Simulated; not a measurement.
# F6Ba, r2SCAN: a self-consistent calculation at fixed positions

Program: an electronic-structure code (development build), plane waves with its own PAW datasets. The cell is a crystal's, with a point defect. It was generated, and needn't be a real material.

## Input

Lengths are in Å, energies in eV and positions fractional. Keys for the starting density, mixing and convergence are left out.

```yaml
crystal:
  lattice:
    - [4.95059, -0.012097, 0.012188]
    - [-0.600754, 4.930062, 0.053915]
    - [-0.57513, -0.608949, 4.962654]
  atoms:
    - { symbol: F, position: [0.328323, 0.284939, 0.87659] }
    - { symbol: F, position: [0.856503, 0.297525, 0.30575] }
    - { symbol: F, position: [0.321152, 0.894875, 0.240289] }
    - { symbol: F, position: [0.703076, 0.752847, 0.095809] }
    - { symbol: F, position: [0.720853, 0.11392, 0.672409] }
    - { symbol: F, position: [0.120929, 0.709969, 0.730701] }
    - { symbol: Ba, position: [0.500379, 0.480273, 0.488722] }
kpoints:
  mp_grid: { grid: [4, 4, 4], shift: [0.0, 0.0, 0.5] }
magnetization:
  spin_polarized: false
scf:
  occupations: { method: fermi_dirac, width: 0.0102 }
  lower_state_search: "off"
hamiltonian:
  pseudopotentials: { kind: paw }
  xc: r2scan
total_charge: 1
basis:
  ecutwfc: 500
```

## Result

- Free energy: -10811.0597 eV per cell, -1544.4371 eV per atom (its zero depends on the PAW datasets)
- Energy extrapolated to zero smearing: -10811.0554 eV per cell
- Valence electrons: 51
- k-points at the start of the run: 32
- Spin: not polarised

Electrons near each atom are the smooth valence density's integral over a sphere (radii in Å: F 0.96, Ba 1.40). The spheres may overlap, only waves up to 11 Å⁻¹ are summed, and the values aren't ionic charges.

| Atom | Electrons |
|---|---|
| F 1 | 6.36 |
| F 2 | 6.39 |
| F 3 | 6.32 |
| F 4 | 6.30 |
| F 5 | 6.35 |
| F 6 | 6.32 |
| Ba 7 | 7.30 |

Long-wave Fourier components of the smooth valence density, as its integral over the cell times exp(-iG·r), in electrons:

| h k l | d, Å | Re | Im |
|---|---|---|---|
| 0 0 1 | 4.971 | -2.04 | 0.04 |
| 0 1 0 | 4.899 | -1.11 | -0.86 |
| 1 0 0 | 4.874 | -6.38 | 1.60 |
| 1 0 -1 | 3.720 | -4.83 | -4.95 |
| 1 -1 0 | 3.716 | -4.33 | -0.33 |
| 0 1 -1 | 3.700 | -0.51 | 5.66 |
| 0 1 1 | 3.310 | 5.49 | 3.13 |
| 1 0 1 | 3.281 | 4.03 | -1.42 |
| 1 1 0 | 3.243 | 4.28 | 2.21 |
| 1 -1 -1 | 2.992 | 7.16 | -3.00 |
| 1 -1 1 | 2.961 | 9.56 | 0.50 |
| 1 1 -1 | 2.934 | 8.17 | -1.43 |
| 1 1 1 | 2.540 | -29.9 | 0.27 |
| 0 0 2 | 2.485 | -11.5 | -1.89 |

This state isn't known to be the ground state.
